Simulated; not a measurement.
# Ta2Al2O8, a composed functional: a self-consistent calculation at fixed positions

Program: an electronic-structure code (development build), plane waves with its own PAW datasets. The cell matches entry 2002498 of the Crystallography Open Database, at 0.989 times its volume per atom.

## Input

Lengths are in Å, energies in eV and positions fractional. Keys for the starting density, mixing and convergence are left out.

```yaml
crystal:
  lattice:
    - [0.0, 3.761613, 0.0]
    - [6.044381, -1.880806, 0.0]
    - [1.957513, 0.0, -6.118936]
  atoms:
    - { symbol: Ta, position: [0.1055, 0.211, 0.7673] }
    - { symbol: Ta, position: [0.8945, 0.789, 0.2327] }
    - { symbol: Al, position: [0.1996, 0.3992, 0.1824] }
    - { symbol: Al, position: [0.8004, 0.6008, 0.8176] }
    - { symbol: O, position: [0.141, 0.282, 0.474] }
    - { symbol: O, position: [0.859, 0.718, 0.526] }
    - { symbol: O, position: [0.262, 0.524, 0.86] }
    - { symbol: O, position: [0.738, 0.476, 0.14] }
    - { symbol: O, position: [0.058, 0.116, 0.134] }
    - { symbol: O, position: [0.942, 0.884, 0.866] }
    - { symbol: O, position: [0.64, 0.28, 0.8] }
    - { symbol: O, position: [0.36, 0.72, 0.2] }
kpoints:
  mp_grid: { grid: [5, 3, 3], shift: [0.0, 0.5, 0.5] }
magnetization:
  spin_polarized: false
scf:
  occupations: { method: fermi_dirac }
  lower_state_search: "off"
hamiltonian:
  pseudopotentials: { kind: paw }
  xc: { exchange: r2scan, correlation: pbesol }
basis:
  ecutwfc: 500
```

## Result

- Free energy: -25575.9313 eV per cell, -2131.3276 eV per atom (its zero depends on the PAW datasets)
- Energy extrapolated to zero smearing: -25575.9313 eV per cell
- Valence electrons: 80
- k-points at the start of the run: 23
- Spin: not polarised

Electrons near each atom are the smooth valence density's integral over a sphere (radii in Å: Ta 1.40, Al 1.40, O 0.95). The spheres may overlap, only waves up to 11 Å⁻¹ are summed, and the values aren't ionic charges.

| Atom | Electrons |
|---|---|
| Ta 1 | 12.11 |
| Ta 2 | 12.11 |
| Al 3 | 3.85 |
| Al 4 | 3.85 |
| O 5 | 5.91 |
| O 6 | 5.91 |
| O 7 | 5.91 |
| O 8 | 5.91 |
| O 9 | 5.92 |
| O 10 | 5.92 |
| O 11 | 5.94 |
| O 12 | 5.94 |

Long-wave Fourier components of the smooth valence density, as its integral over the cell times exp(-iG·r), in electrons:

| h k l | d, Å | Re | Im |
|---|---|---|---|
| 0 0 1 | 6.119 | 10.9 | 0.00 |
| 0 1 0 | 5.757 | -5.01 | 0.00 |
| 0 1 1 | 5.026 | 18.1 | 0.00 |
| 0 1 -1 | 3.672 | -15.7 | 0.00 |
| 1 0 0 | 3.576 | 21.0 | 0.00 |
| 1 -1 0 | 3.576 | 21.0 | 0.00 |
| 1 0 1 | 3.223 | 3.10 | 0.00 |
| 1 -1 -1 | 3.223 | 3.10 | 0.00 |
| 0 1 2 | 3.125 | 1.05 | 0.00 |
| 0 0 2 | 3.059 | -14.7 | 0.00 |
| 0 2 1 | 2.978 | 10.1 | 0.00 |
| 1 0 -1 | 2.967 | -4.96 | 0.00 |
| 1 -1 1 | 2.967 | -4.96 | 0.00 |
| 0 2 0 | 2.878 | -17.5 | 0.00 |

This state isn't known to be the ground state.
